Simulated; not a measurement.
# BiBa, PBE: a self-consistent calculation at fixed positions

Program: an electronic-structure code (development build), plane waves with its own PAW datasets. The cell is a known structure type with other elements put in, at an estimated volume. It was generated, and needn't be a real material.

## Input

Lengths are in Å, energies in eV and positions fractional. Keys for the starting density, mixing and convergence are left out.

```yaml
crystal:
  lattice:
    - [4.174082, 0.0, 0.0]
    - [0.0, 4.174082, 0.0]
    - [0.0, 0.0, 4.174082]
  atoms:
    - { symbol: Bi, position: [0.5, 0.5, 0.5] }
    - { symbol: Ba, position: [0.0, 0.0, 0.0] }
kpoints:
  mp_grid: { grid: [4, 4, 4], shift: [0.0, 0.0, 0.0] }
magnetization:
  spin_polarized: false
scf:
  occupations: { method: fermi_dirac }
  lower_state_search: "off"
hamiltonian:
  pseudopotentials: { kind: paw }
  xc: pbe
basis:
  ecutwfc: 420
```

## Result

- Free energy: -18347.6538 eV per cell, -9173.8269 eV per atom (its zero depends on the PAW datasets)
- Energy extrapolated to zero smearing: -18347.6194 eV per cell
- Valence electrons: 25
- k-points at the start of the run: 10
- Spin: not polarised

Electrons near each atom are the smooth valence density's integral over a sphere (radii in Å: Bi 1.40, Ba 1.40). The spheres may overlap, only waves up to 11 Å⁻¹ are summed, and the values aren't ionic charges.

| Atom | Electrons |
|---|---|
| Bi 1 | 12.92 |
| Ba 2 | 7.39 |

Long-wave Fourier components of the smooth valence density, as its integral over the cell times exp(-iG·r), in electrons:

| h k l | d, Å | Re | Im |
|---|---|---|---|
| 0 0 1 | 4.174 | -5.17 | 0.00 |
| 0 1 0 | 4.174 | -5.17 | 0.00 |
| 1 0 0 | 4.174 | -5.17 | 0.00 |
| 0 1 1 | 2.951 | 11.0 | 0.00 |
| 0 1 -1 | 2.951 | 11.0 | 0.00 |
| 1 0 1 | 2.951 | 11.0 | 0.00 |
| 1 0 -1 | 2.951 | 11.0 | 0.00 |
| 1 1 0 | 2.951 | 11.0 | 0.00 |
| 1 -1 0 | 2.951 | 11.0 | 0.00 |
| 1 1 1 | 2.410 | -3.74 | 0.00 |
| 1 1 -1 | 2.410 | -3.74 | 0.00 |
| 1 -1 1 | 2.410 | -3.74 | 0.00 |
| 1 -1 -1 | 2.410 | -3.74 | 0.00 |
| 0 0 2 | 2.087 | 5.84 | 0.00 |

This state isn't known to be the ground state.
